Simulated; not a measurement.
# CdCrF6, PBE: a self-consistent calculation at fixed positions

Program: an electronic-structure code (development build), plane waves with its own PAW datasets. The cell is strained, with displaced atoms. It was generated, and needn't be a real material.

## Input

Lengths are in Å, energies in eV and positions fractional. Keys for the starting density, mixing and convergence are left out.

```yaml
crystal:
  lattice:
    - [2.496989, 4.587066, 0.018813]
    - [-2.428003, 4.547237, 0.081353]
    - [-0.080081, -2.991981, 4.635313]
  atoms:
    - { symbol: Cd, position: [0.472605, 0.492251, 0.50351] }
    - { symbol: Cr, position: [0.976948, 0.984552, 0.944266] }
    - { symbol: F, position: [0.239473, 0.600519, 0.784553] }
    - { symbol: F, position: [0.901709, 0.275594, 0.781615] }
    - { symbol: F, position: [0.676452, 0.889029, 0.726545] }
    - { symbol: F, position: [0.742969, 0.349101, 0.232663] }
    - { symbol: F, position: [0.040779, 0.78716, 0.188288] }
    - { symbol: F, position: [0.36682, 0.06115, 0.199581] }
kpoints:
  mp_grid: { grid: [4, 4, 4], shift: [0.0, 0.0, 0.0] }
magnetization:
  spin_polarized: false
scf:
  occupations: { method: cold, width: 0.0467 }
  lower_state_search: "off"
hamiltonian:
  pseudopotentials: { kind: paw }
  xc: pbe
basis:
  ecutwfc: 420
```

## Result

- Free energy: -16482.1016 eV per cell, -2060.2627 eV per atom (its zero depends on the PAW datasets)
- Energy extrapolated to zero smearing: -16482.0991 eV per cell
- Valence electrons: 76
- k-points at the start of the run: 36
- Spin: not polarised

Electrons near each atom are the smooth valence density's integral over a sphere (radii in Å: Cd 1.40, Cr 1.40, F 0.96). The spheres may overlap, only waves up to 11 Å⁻¹ are summed, and the values aren't ionic charges.

| Atom | Electrons |
|---|---|
| Cd 1 | 18.73 |
| Cr 2 | 15.43 |
| F 3 | 6.74 |
| F 4 | 6.73 |
| F 5 | 6.80 |
| F 6 | 6.68 |
| F 7 | 6.70 |
| F 8 | 6.67 |

Long-wave Fourier components of the smooth valence density, as its integral over the cell times exp(-iG·r), in electrons:

| h k l | d, Å | Re | Im |
|---|---|---|---|
| 0 0 1 | 4.667 | 0.95 | 4.47 |
| 1 1 -1 | 4.312 | 0.36 | -2.23 |
| 0 1 0 | 4.153 | -2.78 | 0.38 |
| 1 0 0 | 4.152 | -0.65 | 1.81 |
| 1 1 0 | 3.864 | 27.9 | 7.28 |
| 1 0 -1 | 3.722 | 29.6 | -3.17 |
| 0 1 -1 | 3.615 | 27.6 | 2.76 |
| 0 1 1 | 2.760 | 17.9 | 0.45 |
| 1 1 -2 | 2.748 | 15.8 | -4.36 |
| 1 0 1 | 2.715 | 19.8 | 4.75 |
| 2 1 -1 | 2.608 | 1.34 | 6.53 |
| 1 2 -1 | 2.571 | 9.60 | 5.00 |
| 1 -1 0 | 2.462 | 8.61 | 1.28 |
| 1 1 1 | 2.411 | -5.48 | 0.89 |

This state isn't known to be the ground state.
